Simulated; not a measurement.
# Ce2Te2, r2SCAN: a self-consistent calculation at fixed positions

Program: an electronic-structure code (development build), plane waves with its own PAW datasets. The cell matches entry 9008617 of the Crystallography Open Database, at 0.993 times its volume per atom.

## Input

Lengths are in Å, energies in eV and positions fractional. Keys for the starting density, mixing and convergence are left out.

```yaml
crystal:
  lattice:
    - [3.16511343, 6.33022686, 3.16511343]
    - [3.16511343, 0.0, 3.16511343]
    - [-3.16511343, 0.0, 3.16511343]
  atoms:
    - { symbol: Ce, position: [0.0, 0.0, 0.0], spin: 1.0 }
    - { symbol: Ce, position: [0.5, 0.0, 0.5], spin: 1.0 }
    - { symbol: Te, position: [0.0, 0.5, 0.5], spin: 0.0 }
    - { symbol: Te, position: [0.5, 0.5, 0.0], spin: 0.0 }
kpoints:
  mp_grid: { grid: [3, 5, 4], shift: [0.0, 0.5, 0.0] }
magnetization:
  spin_polarized: true
scf:
  occupations: { method: fermi_dirac, width: 0.0375 }
hamiltonian:
  pseudopotentials: { kind: paw }
  xc: r2scan
basis:
  ecutwfc: 500
```

## Result

- Free energy: -27175.8489 eV per cell, -6793.9622 eV per atom (its zero depends on the PAW datasets)
- Energy extrapolated to zero smearing: -27175.8407 eV per cell
- Valence electrons: 56
- k-points at the start of the run: 31 (the crystal's symmetry wasn't imposed)
- Spin: collinear
- Total spin moment of the cell: about 2.7 μB

Electrons near each atom are the smooth valence density's integral over a sphere (radii in Å: Ce 1.40, Te 1.40). The spheres may overlap, only waves up to 11 Å⁻¹ are summed, and the values aren't ionic charges. The spin moments are the program's own, from other spheres that don't overlap.

| Atom | Electrons | Spin moment, μB |
|---|---|---|
| Ce 1 | 9.35 | 1.17 |
| Ce 2 | 9.35 | 1.17 |
| Te 3 | 14.32 | -0.01 |
| Te 4 | 14.32 | -0.01 |

Long-wave Fourier components of the smooth valence density, as its integral over the cell times exp(-iG·r), in electrons:

| h k l | d, Å | Re | Im |
|---|---|---|---|
| 0 1 0 | 3.655 | -9.85 | 0.00 |
| 1 0 1 | 3.655 | -9.84 | 0.00 |
| 1 0 -1 | 3.655 | -9.85 | 0.00 |
| 2 1 0 | 3.655 | -9.84 | 0.00 |
| 1 1 1 | 3.165 | 29.7 | 0.00 |
| 1 1 -1 | 3.165 | 29.7 | 0.00 |
| 2 0 0 | 3.165 | 29.7 | 0.00 |
| 0 0 2 | 2.238 | 18.6 | 0.00 |
| 1 -1 1 | 2.238 | 18.5 | 0.00 |
| 1 -1 -1 | 2.238 | 18.6 | 0.00 |
| 2 2 0 | 2.238 | 18.6 | 0.00 |
| 3 1 1 | 2.238 | 18.5 | 0.00 |
| 3 1 -1 | 2.238 | 18.5 | 0.00 |
| 0 1 2 | 1.909 | -8.47 | 0.00 |

This state isn't known to be the ground state. An open f shell has many self-consistent states, and a run often ends in a higher one.
